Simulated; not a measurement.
# Pt6Yb2, r2SCAN: a self-consistent calculation at fixed positions

Program: an electronic-structure code (development build), plane waves with its own PAW datasets. The cell matches entry 2310233 of the Crystallography Open Database, at 1.006 times its volume per atom.

## Input

Lengths are in Å, energies in eV and positions fractional. Keys for the starting density, mixing and convergence are left out.

```yaml
crystal:
  lattice:
    - [4.05339968, 0.0, 4.05339968]
    - [0.0, 4.05339968, 0.0]
    - [4.05339968, 0.0, -4.05339968]
  atoms:
    - { symbol: Pt, position: [0.25, 0.5, 0.75], spin: 0.0 }
    - { symbol: Pt, position: [0.75, 0.5, 0.25], spin: 0.0 }
    - { symbol: Pt, position: [0.0, 0.0, 0.5], spin: 0.0 }
    - { symbol: Pt, position: [0.5, 0.0, 0.0], spin: 0.0 }
    - { symbol: Pt, position: [0.25, 0.5, 0.25], spin: 0.0 }
    - { symbol: Pt, position: [0.75, 0.5, 0.75], spin: 0.0 }
    - { symbol: Yb, position: [0.0, 0.0, 0.0], spin: 1.0 }
    - { symbol: Yb, position: [0.5, 0.0, 0.5], spin: 1.0 }
kpoints:
  mp_grid: { grid: [3, 5, 3], shift: [0.0, 0.5, 0.0] }
magnetization:
  spin_polarized: true
scf:
  occupations: { method: fermi_dirac }
hamiltonian:
  pseudopotentials: { kind: paw }
  xc: r2scan
basis:
  ecutwfc: 500
```

## Result

- Free energy: -102839.8641 eV per cell, -12854.9830 eV per atom (its zero depends on the PAW datasets)
- Energy extrapolated to zero smearing: -102839.7093 eV per cell
- Valence electrons: 156
- k-points at the start of the run: 9
- Spin: collinear
- Total spin moment of the cell: about 1.5 μB

Electrons near each atom are the smooth valence density's integral over a sphere (radii in Å: Pt 1.40, Yb 1.40). The spheres may overlap, only waves up to 11 Å⁻¹ are summed, and the values aren't ionic charges. The spin moments are the program's own, from other spheres that don't overlap.

| Atom | Electrons | Spin moment, μB |
|---|---|---|
| Pt 1 | 17.07 | 0.02 |
| Pt 2 | 17.07 | 0.02 |
| Pt 3 | 17.07 | 0.02 |
| Pt 4 | 17.07 | 0.02 |
| Pt 5 | 17.07 | 0.02 |
| Pt 6 | 17.07 | 0.02 |
| Yb 7 | 22.27 | 0.67 |
| Yb 8 | 22.27 | 0.67 |

Long-wave Fourier components of the smooth valence density, as its integral over the cell times exp(-iG·r), in electrons:

| h k l | d, Å | Re | Im |
|---|---|---|---|
| 0 1 0 | 4.053 | 11.0 | 0.00 |
| 1 0 1 | 4.053 | 11.0 | 0.00 |
| 1 0 -1 | 4.053 | 11.0 | 0.00 |
| 0 0 2 | 2.866 | 10.9 | 0.00 |
| 1 1 1 | 2.866 | 11.0 | 0.00 |
| 1 1 -1 | 2.866 | 11.0 | 0.00 |
| 1 -1 1 | 2.866 | 11.0 | 0.00 |
| 1 -1 -1 | 2.866 | 11.0 | 0.00 |
| 2 0 0 | 2.866 | 10.9 | 0.00 |
| 0 1 2 | 2.340 | 76.3 | 0.00 |
| 0 1 -2 | 2.340 | 76.3 | 0.00 |
| 2 1 0 | 2.340 | 76.3 | 0.00 |
| 2 -1 0 | 2.340 | 76.3 | 0.00 |
| 0 2 0 | 2.027 | 63.1 | 0.00 |

This state isn't known to be the ground state.
